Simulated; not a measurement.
# Cl2Gd2O2, r2SCAN with spin-orbit coupling: a self-consistent calculation at fixed positions

Program: an electronic-structure code (development build), plane waves with its own PAW datasets. The cell is a known structure type with other elements put in, at an estimated volume. It was generated, and needn't be a real material.

## Input

Lengths are in Å, energies in eV and positions fractional. Keys for the starting density, mixing and convergence are left out.

```yaml
crystal:
  lattice:
    - [4.059388, 0.0, 0.0]
    - [0.0, 4.059388, 0.0]
    - [0.0, 0.0, 6.808161]
  atoms:
    - { symbol: Cl, position: [0.25, 0.25, 0.6299] }
    - { symbol: Cl, position: [0.75, 0.75, 0.3701] }
    - { symbol: Gd, position: [0.25, 0.25, 0.17482], spin: 7, spin_axis: [0.0, 0.0, 1.0] }
    - { symbol: Gd, position: [0.75, 0.75, 0.82518], spin: -7, spin_axis: [0.0, 0.0, 1.0] }
    - { symbol: O, position: [0.25, 0.75, 0.0] }
    - { symbol: O, position: [0.75, 0.25, 0.0] }
kpoints:
  mp_grid: { grid: [5, 5, 3], shift: [0.0, 0.0, 0.0] }
magnetization:
  noncollinear: true
  spin_orbit: true
scf:
  occupations: { method: gaussian, width: 0.0358 }
hamiltonian:
  pseudopotentials: { kind: paw_fr }
  xc: r2scan
basis:
  ecutwfc: 500
```

## Result

- Free energy: -21973.0345 eV per cell, -3662.1724 eV per atom (its zero depends on the PAW datasets)
- Energy extrapolated to zero smearing: -21973.0345 eV per cell
- Valence electrons: 62
- k-points at the start of the run: 13
- Spin: spinor wavefunctions
- Total spin moment of the cell: about (0.0, 0.0, 0.0) μB

Electrons near each atom are the smooth valence density's integral over a sphere (radii in Å: Cl 1.28, Gd 1.40, O 0.95). The spheres may overlap, only waves up to 11 Å⁻¹ are summed, and the values aren't ionic charges. The spin moments are the program's own, under a smooth weight round each atom that overlaps its neighbours', so an atom can show some of a neighbour's spin and they needn't add up to the total.

| Atom | Electrons | Spin moment (x, y, z), μB |
|---|---|---|
| Cl 1 | 6.25 | 0.00, 0.00, 0.00 |
| Cl 2 | 6.25 | 0.00, 0.00, 0.00 |
| Gd 3 | 15.59 | 0.00, 0.00, 6.69 |
| Gd 4 | 15.59 | 0.00, 0.00, -6.69 |
| O 5 | 5.73 | 0.00, 0.00, 0.00 |
| O 6 | 5.73 | 0.00, 0.00, 0.00 |

Long-wave Fourier components of the smooth valence density, as its integral over the cell times exp(-iG·r), in electrons:

| h k l | d, Å | Re | Im |
|---|---|---|---|
| 0 0 1 | 6.808 | 17.4 | 0.00 |
| 0 1 1 | 3.487 | -14.5 | 0.00 |
| 0 1 -1 | 3.487 | 14.5 | 0.00 |
| 1 0 1 | 3.487 | -14.5 | 0.00 |
| 1 0 -1 | 3.487 | 14.5 | 0.00 |
| 0 0 2 | 3.404 | -3.95 | 0.00 |
| 1 1 0 | 2.870 | -17.7 | 0.00 |
| 1 -1 0 | 2.870 | 17.7 | 0.00 |
| 1 1 1 | 2.645 | 3.92 | 0.00 |
| 1 1 -1 | 2.645 | 3.92 | 0.00 |
| 1 -1 1 | 2.645 | -3.92 | 0.00 |
| 1 -1 -1 | 2.645 | -3.92 | 0.00 |
| 0 1 2 | 2.608 | -20.4 | 0.00 |
| 0 1 -2 | 2.608 | 20.4 | 0.00 |

This state isn't known to be the ground state.
